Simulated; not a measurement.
# C2Se2O4Hg2, r2SCAN: a self-consistent calculation at fixed positions

Program: an electronic-structure code (development build), plane waves with its own PAW datasets. The cell is a known structure type with other elements put in, at an estimated volume, with no exact symmetry. It was generated, and needn't be a real material.

## Input

Lengths are in Å, energies in eV and positions fractional. Keys for the starting density, mixing and convergence are left out.

```yaml
crystal:
  lattice:
    - [2.93751355, 2.85803127, -0.0729175]
    - [2.89637271, -2.81640186, 0.0904554]
    - [0.8159107, 0.26707365, -8.98338944]
  atoms:
    - { symbol: C, position: [0.647166, 0.374485, 0.504089] }
    - { symbol: C, position: [0.341168, 0.613259, 0.493304] }
    - { symbol: Se, position: [0.282735, 0.276373, 0.865759] }
    - { symbol: Se, position: [0.698513, 0.709604, 0.119844] }
    - { symbol: O, position: [0.786841, 0.364994, 0.619251] }
    - { symbol: O, position: [0.69557, 0.243409, 0.387808] }
    - { symbol: O, position: [0.249129, 0.658443, 0.380349] }
    - { symbol: O, position: [0.341373, 0.764946, 0.62597] }
    - { symbol: Hg, position: [0.760287, 0.75384, 0.768225] }
    - { symbol: Hg, position: [0.222519, 0.270466, 0.215595] }
kpoints:
  mp_grid: { grid: [5, 5, 2], shift: [0.5, 0.0, 0.5] }
magnetization:
  spin_polarized: false
scf:
  occupations: { method: fermi_dirac }
  lower_state_search: "off"
hamiltonian:
  pseudopotentials: { kind: paw }
  xc: r2scan
basis:
  ecutwfc: 500
```

## Result

- Free energy: -41380.6679 eV per cell, -4138.0668 eV per atom (its zero depends on the PAW datasets)
- Energy extrapolated to zero smearing: -41380.5689 eV per cell
- Valence electrons: 104
- k-points at the start of the run: 25
- Spin: not polarised

Electrons near each atom are the smooth valence density's integral over a sphere (radii in Å: C 1.06, Se 1.40, O 0.95, Hg 1.40). The spheres may overlap, only waves up to 11 Å⁻¹ are summed, and the values aren't ionic charges.

| Atom | Electrons |
|---|---|
| C 1 | 6.04 |
| C 2 | 5.83 |
| Se 3 | 14.71 |
| Se 4 | 14.75 |
| O 5 | 6.07 |
| O 6 | 6.10 |
| O 7 | 6.20 |
| O 8 | 5.86 |
| Hg 9 | 18.52 |
| Hg 10 | 18.44 |

Long-wave Fourier components of the smooth valence density, as its integral over the cell times exp(-iG·r), in electrons:

| h k l | d, Å | Re | Im |
|---|---|---|---|
| 0 0 1 | 8.975 | 3.06 | 1.59 |
| 0 0 2 | 4.487 | -23.2 | -3.13 |
| 1 0 0 | 4.076 | -9.52 | 0.10 |
| 0 1 0 | 4.039 | -16.2 | 0.13 |
| 1 0 1 | 3.863 | -11.0 | -2.12 |
| 0 1 1 | 3.710 | -8.85 | 1.97 |
| 0 1 -1 | 3.657 | 16.0 | -3.19 |
| 1 0 -1 | 3.576 | 13.2 | -0.57 |
| 1 0 2 | 3.184 | 8.64 | 2.03 |
| 0 1 2 | 3.031 | 12.4 | 2.03 |
| 0 0 3 | 2.991 | -20.5 | -4.71 |
| 0 1 -2 | 2.974 | -16.7 | -1.82 |
| 1 1 0 | 2.906 | -25.3 | -3.31 |
| 1 0 -2 | 2.874 | -18.5 | 1.09 |

This state isn't known to be the ground state.
